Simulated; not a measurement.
# Ti2Si4, ωPBEh: a self-consistent calculation at fixed positions

Program: an electronic-structure code (development build), plane waves with its own PAW datasets. The cell is strained, with displaced atoms. It was generated, and needn't be a real material.

## Input

Lengths are in Å, energies in eV and positions fractional. Keys for the starting density, mixing and convergence are left out.

```yaml
crystal:
  lattice:
    - [-4.465914, 4.844158, -0.052007]
    - [2.311099, 0.023008, 4.520124]
    - [2.221415, 2.411385, 0.055858]
  atoms:
    - { symbol: Ti, position: [0.991456, 0.973071, 0.995475], spin: 1.0 }
    - { symbol: Ti, position: [0.492854, 0.008686, 0.969697], spin: 1.0 }
    - { symbol: Si, position: [0.153214, 0.648425, 0.672236], spin: 0.0 }
    - { symbol: Si, position: [0.673017, 0.634508, 0.642744], spin: 0.0 }
    - { symbol: Si, position: [0.325291, 0.350797, 0.318782], spin: 0.0 }
    - { symbol: Si, position: [0.826087, 0.37432, 0.376933], spin: 0.0 }
kpoints:
  mp_grid: { grid: [2, 2, 4], shift: [0, 0, 0] }
magnetization:
  spin_polarized: true
scf:
  occupations: { method: fermi_dirac, width: 0.017 }
hamiltonian:
  pseudopotentials: { kind: paw }
  xc: wpbeh
basis:
  ecutwfc: 420
```

## Result

The hybrid ran on the mesh above. Its free energy and density were then corrected to a 3×4×6 mesh, by adding the change that a PBE run showed between the two meshes.

- Free energy: -7547.9963 eV per cell, -1257.9994 eV per atom (its zero depends on the PAW datasets)
- Valence electrons: 40
- k-points at the start of the run: 12
- Spin: collinear, with every site's spin moment under 0.01 μB

Electrons near each atom are the smooth valence density's integral over a sphere (radii in Å: Ti 1.40, Si 1.40). The spheres may overlap, only waves up to 11 Å⁻¹ are summed, and the values aren't ionic charges.

| Atom | Electrons |
|---|---|
| Ti 1 | 10.87 |
| Ti 2 | 10.79 |
| Si 3 | 3.34 |
| Si 4 | 3.49 |
| Si 5 | 3.26 |
| Si 6 | 3.52 |

Long-wave Fourier components of the smooth valence density, as its integral over the cell times exp(-iG·r), in electrons:

| h k l | d, Å | Re | Im |
|---|---|---|---|
| 1 0 0 | 6.127 | 0.33 | 0.28 |
| 0 1 0 | 4.477 | 12.7 | 1.16 |
| 1 -1 0 | 4.458 | 0.00 | -2.85 |
| 1 1 0 | 3.119 | -0.40 | 1.70 |
| 0 1 1 | 3.104 | 13.5 | 2.49 |
| 2 -1 0 | 3.101 | 13.4 | 0.45 |
| 2 0 0 | 3.064 | 12.3 | 1.29 |
| 0 0 1 | 3.034 | 11.9 | 1.67 |
| 1 0 1 | 2.971 | -0.09 | -1.36 |
| 1 -1 -1 | 2.816 | 0.01 | 0.20 |
| 1 1 1 | 2.725 | -0.03 | 1.04 |
| 1 0 -1 | 2.522 | 0.09 | 0.64 |
| 2 0 1 | 2.417 | 13.1 | 2.50 |
| 1 -2 0 | 2.399 | -0.17 | -2.40 |

This state isn't known to be the ground state.
